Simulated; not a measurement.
# Br2Rb2F8, PBE: a self-consistent calculation at fixed positions

Program: an electronic-structure code (development build), plane waves with its own PAW datasets. The cell matches entry 1556408 of the Crystallography Open Database, at 1.004 times its volume per atom.

## Input

Lengths are in Å, energies in eV and positions fractional. Keys for the starting density, mixing and convergence are left out.

```yaml
crystal:
  lattice:
    - [0.0, 6.308455, 0.0]
    - [6.308455, 0.0, 0.0]
    - [3.154228, 3.154228, -5.741465]
  atoms:
    - { symbol: Br, position: [0.5, 0.0, 0.0] }
    - { symbol: Br, position: [0.0, 0.5, 0.0] }
    - { symbol: Rb, position: [0.25, 0.25, 0.5] }
    - { symbol: Rb, position: [0.75, 0.75, 0.5] }
    - { symbol: F, position: [0.7667, 0.2667, 0.7668] }
    - { symbol: F, position: [0.2667, 0.4665, 0.7668] }
    - { symbol: F, position: [0.4665, 0.9665, 0.7668] }
    - { symbol: F, position: [0.9665, 0.7667, 0.7668] }
    - { symbol: F, position: [0.7333, 0.5335, 0.2332] }
    - { symbol: F, position: [0.2333, 0.7333, 0.2332] }
    - { symbol: F, position: [0.0335, 0.2333, 0.2332] }
    - { symbol: F, position: [0.5335, 0.0335, 0.2332] }
kpoints:
  mp_grid: { grid: [3, 3, 3], shift: [0.0, 0.0, 0.0] }
magnetization:
  spin_polarized: false
scf:
  occupations: { method: fermi_dirac, width: 0.0111 }
  lower_state_search: "off"
hamiltonian:
  pseudopotentials: { kind: paw }
  xc: pbe
basis:
  ecutwfc: 420
```

## Result

- Free energy: -18565.6749 eV per cell, -1547.1396 eV per atom (its zero depends on the PAW datasets)
- Energy extrapolated to zero smearing: -18565.6749 eV per cell
- Valence electrons: 88
- k-points at the start of the run: 6
- Spin: not polarised

Electrons near each atom are the smooth valence density's integral over a sphere (radii in Å: Br 1.40, Rb 1.40, F 0.96). The spheres may overlap, only waves up to 11 Å⁻¹ are summed, and the values aren't ionic charges.

| Atom | Electrons |
|---|---|
| Br 1 | 6.69 |
| Br 2 | 6.69 |
| Rb 3 | 7.47 |
| Rb 4 | 7.47 |
| F 5 | 6.68 |
| F 6 | 6.68 |
| F 7 | 6.68 |
| F 8 | 6.68 |
| F 9 | 6.68 |
| F 10 | 6.68 |
| F 11 | 6.68 |
| F 12 | 6.68 |

Long-wave Fourier components of the smooth valence density, as its integral over the cell times exp(-iG·r), in electrons:

| h k l | d, Å | Re | Im |
|---|---|---|---|
| 0 0 1 | 5.742 | 1.93 | 0.00 |
| 1 1 1 | 4.461 | -13.8 | 0.00 |
| 1 -1 0 | 4.461 | -13.8 | 0.00 |
| 1 1 2 | 3.522 | -18.3 | 0.00 |
| 1 -1 1 | 3.522 | -18.3 | 0.00 |
| 1 1 0 | 3.522 | -18.3 | 0.00 |
| 1 -1 -1 | 3.522 | -18.3 | 0.00 |
| 0 2 1 | 3.154 | 0.47 | 0.00 |
| 2 0 1 | 3.154 | 0.47 | 0.00 |
| 0 0 2 | 2.871 | -28.8 | 0.00 |
| 0 2 2 | 2.764 | -4.74 | 0.00 |
| 2 0 2 | 2.764 | -4.74 | 0.00 |
| 0 2 0 | 2.764 | -4.74 | 0.00 |
| 2 0 0 | 2.764 | -4.74 | 0.00 |

This state isn't known to be the ground state.
